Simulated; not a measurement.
# Pb8Pd4, a composed functional: a self-consistent calculation at fixed positions

Program: an electronic-structure code (development build), plane waves with its own PAW datasets. The cell is a slab in vacuum. It was generated, and needn't be a real material.

## Input

Lengths are in Å, energies in eV and positions fractional. Keys for the starting density, mixing and convergence are left out.

```yaml
crystal:
  lattice:
    - [6.888589, 0.0, 0.0]
    - [-0.032094, -6.652389, 0.0]
    - [0.0, 0.0, 21.39981318]
  atoms:
    - { symbol: Pb, position: [0.532991, 0.279626, 0.39812255] }
    - { symbol: Pb, position: [0.040635, 0.79034, 0.53953972] }
    - { symbol: Pb, position: [0.024688, 0.469743, 0.39795916] }
    - { symbol: Pb, position: [0.535389, 0.971573, 0.53893701] }
    - { symbol: Pb, position: [0.216128, 0.964309, 0.3978808] }
    - { symbol: Pb, position: [0.719714, 0.464827, 0.53422369] }
    - { symbol: Pb, position: [0.71652, 0.779748, 0.39719973] }
    - { symbol: Pb, position: [0.216736, 0.288246, 0.53592679] }
    - { symbol: Pd, position: [0.875357, 0.127419, 0.4651536], spin: 1.0 }
    - { symbol: Pd, position: [0.384915, 0.634066, 0.59985257], spin: 1.0 }
    - { symbol: Pd, position: [0.374562, 0.634011, 0.46641571], spin: 1.0 }
    - { symbol: Pd, position: [0.887437, 0.12207, 0.60280027], spin: 1.0 }
kpoints:
  mp_grid: { grid: [3, 3, 1], shift: [0.0, 0.0, 0.0] }
magnetization:
  spin_polarized: true
scf:
  occupations: { method: fermi_dirac }
hamiltonian:
  pseudopotentials: { kind: paw }
  xc:
    exchange: { pbe: { weight: 1.0, kappa: 0.793, mu: 0.2434 } }
    correlation: pbesol
efield:
  axis: 3
  dipole_correction: true
  amplitude: -0.051
basis:
  ecutwfc: 420
```

## Result

- Free energy: -123695.0587 eV per cell, -10307.9216 eV per atom (its zero depends on the PAW datasets)
- Energy extrapolated to zero smearing: -123694.9535 eV per cell
- Valence electrons: 184
- k-points at the start of the run: 5
- Spin: collinear, with every site's spin moment under 0.01 μB

Electrons near each atom are the smooth valence density's integral over a sphere (radii in Å: Pb 1.40, Pd 1.40). The spheres may overlap, only waves up to 11 Å⁻¹ are summed, and the values aren't ionic charges.

| Atom | Electrons |
|---|---|
| Pb 1 | 12.00 |
| Pb 2 | 12.04 |
| Pb 3 | 12.01 |
| Pb 4 | 12.04 |
| Pb 5 | 12.01 |
| Pb 6 | 12.04 |
| Pb 7 | 12.01 |
| Pb 8 | 12.04 |
| Pd 9 | 17.29 |
| Pd 10 | 17.17 |
| Pd 11 | 17.29 |
| Pd 12 | 17.15 |

Long-wave Fourier components of the smooth valence density, as the integral over the cell of the density times exp(-iG·r), in electrons:

| h k l | d, Å | Re | Im |
|---|---|---|---|
| 0 0 1 | 21.400 | -161 | -6.65 |
| 0 0 2 | 10.700 | 104 | 8.15 |
| 0 0 3 | 7.133 | -35.9 | -3.13 |
| 1 0 0 | 6.888 | 0.51 | 0.03 |
| 0 1 0 | 6.652 | 1.58 | 1.19 |
| 1 0 1 | 6.557 | 0.40 | 0.38 |
| 1 0 -1 | 6.557 | -0.92 | -0.02 |
| 0 1 1 | 6.353 | -1.37 | 0.02 |
| 0 1 -1 | 6.353 | -0.90 | -1.95 |
| 1 0 2 | 5.792 | -1.51 | -0.79 |
| 1 0 -2 | 5.792 | 0.88 | -0.49 |
| 0 1 2 | 5.649 | 0.62 | -1.10 |
| 0 1 -2 | 5.649 | -0.55 | 1.82 |
| 0 0 4 | 5.350 | -16.5 | -5.49 |

This state isn't known to be the ground state.
